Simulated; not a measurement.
# HoSb, PBE: a self-consistent calculation at fixed positions

Program: an electronic-structure code (development build), plane waves with its own PAW datasets. The cell is a known structure type with other elements put in, at an estimated volume. It was generated, and needn't be a real material.

## Input

Lengths are in Å, energies in eV and positions fractional. Keys for the starting density, mixing and convergence are left out.

```yaml
crystal:
  lattice:
    - [0.0, 3.075312, 3.075312]
    - [3.075312, 0.0, 3.075312]
    - [3.075312, 3.075312, 0.0]
  atoms:
    - { symbol: Ho, position: [0.0, 0.0, 0.0] }
    - { symbol: Sb, position: [0.5, 0.5, 0.5] }
kpoints:
  mp_grid: { grid: [5, 5, 5], shift: [0.0, 0.0, 0.0] }
magnetization:
  spin_polarized: false
scf:
  occupations: { method: methfessel_paxton, width: 0.102 }
  lower_state_search: "off"
hamiltonian:
  pseudopotentials: { kind: paw }
  xc: pbe
basis:
  ecutwfc: 420
```

## Result

- Free energy: -17802.9479 eV per cell, -8901.4740 eV per atom (its zero depends on the PAW datasets)
- Energy extrapolated to zero smearing: -17802.9370 eV per cell
- Valence electrons: 36
- k-points at the start of the run: 10
- Spin: not polarised

Electrons near each atom are the smooth valence density's integral over a sphere (radii in Å: Ho 1.40, Sb 1.40). The spheres may overlap, only waves up to 11 Å⁻¹ are summed, and the values aren't ionic charges.

| Atom | Electrons |
|---|---|
| Ho 1 | 18.92 |
| Sb 2 | 13.26 |

Long-wave Fourier components of the smooth valence density, as its integral over the cell times exp(-iG·r), in electrons:

| h k l | d, Å | Re | Im |
|---|---|---|---|
| 0 0 1 | 3.551 | 4.87 | 0.00 |
| 0 1 0 | 3.551 | 4.87 | 0.00 |
| 1 0 0 | 3.551 | 4.87 | 0.00 |
| 1 1 1 | 3.551 | 4.87 | 0.00 |
| 0 1 1 | 3.075 | 22.8 | 0.00 |
| 1 0 1 | 3.075 | 22.8 | 0.00 |
| 1 1 0 | 3.075 | 22.8 | 0.00 |
| 0 1 -1 | 2.175 | 16.8 | 0.00 |
| 1 0 -1 | 2.175 | 16.8 | 0.00 |
| 1 1 2 | 2.175 | 16.8 | 0.00 |
| 1 2 1 | 2.175 | 16.8 | 0.00 |
| 1 -1 0 | 2.175 | 16.8 | 0.00 |
| 2 1 1 | 2.175 | 16.8 | 0.00 |
| 0 1 2 | 1.855 | 3.31 | 0.00 |

This state isn't known to be the ground state.
